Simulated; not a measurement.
# B2Au, a composed functional: a self-consistent calculation at fixed positions

Program: an electronic-structure code (development build), plane waves with its own PAW datasets. The cell matches entry 1510576 of the Crystallography Open Database, at 1.026 times its volume per atom.

## Input

Lengths are in Å, energies in eV and positions fractional. Keys for the starting density, mixing and convergence are left out.

```yaml
crystal:
  lattice:
    - [3.16655041, 0.0, 0.0]
    - [-1.5832752, 2.74231333, 0.0]
    - [0.0, 0.0, 3.54976351]
  atoms:
    - { symbol: B, position: [0.3333, 0.6667, 0.5] }
    - { symbol: B, position: [0.6666, 0.3333, 0.5] }
    - { symbol: Au, position: [0.0, 0.0, 0.0] }
kpoints:
  mp_grid: { grid: [7, 7, 5], shift: [0.0, 0.0, 0.5] }
magnetization:
  spin_polarized: false
scf:
  occupations: { method: fermi_dirac, width: 0.0415 }
  lower_state_search: "off"
hamiltonian:
  pseudopotentials: { kind: paw }
  xc: { exchange: pbe, correlation: pbe }
basis:
  ecutwfc: 420
```

## Result

- Free energy: -13458.6884 eV per cell, -4486.2295 eV per atom (its zero depends on the PAW datasets)
- Energy extrapolated to zero smearing: -13458.6838 eV per cell
- Valence electrons: 25
- k-points at the start of the run: 48
- Spin: not polarised

Electrons near each atom are the smooth valence density's integral over a sphere (radii in Å: B 1.15, Au 1.40). The spheres may overlap, only waves up to 11 Å⁻¹ are summed, and the values aren't ionic charges.

| Atom | Electrons |
|---|---|
| B 1 | 3.03 |
| B 2 | 3.03 |
| Au 3 | 17.95 |

Long-wave Fourier components of the smooth valence density, as its integral over the cell times exp(-iG·r), in electrons:

| h k l | d, Å | Re | Im |
|---|---|---|---|
| 0 0 1 | 3.550 | 9.78 | 0.00 |
| 0 1 0 | 2.742 | 9.59 | 0.00 |
| 1 0 0 | 2.742 | 9.59 | 0.00 |
| 1 -1 0 | 2.742 | 9.59 | 0.00 |
| 0 1 1 | 2.170 | 8.72 | 0.00 |
| 0 1 -1 | 2.170 | 8.72 | 0.00 |
| 1 0 1 | 2.170 | 8.72 | 0.00 |
| 1 0 -1 | 2.170 | 8.72 | 0.00 |
| 1 -1 1 | 2.170 | 8.72 | 0.00 |
| 1 -1 -1 | 2.170 | 8.72 | 0.00 |
| 0 0 2 | 1.775 | 6.44 | 0.00 |
| 1 -2 0 | 1.583 | 4.40 | 0.00 |
| 1 1 0 | 1.583 | 4.40 | 0.00 |
| 2 -1 0 | 1.583 | 4.40 | 0.00 |

This state isn't known to be the ground state.
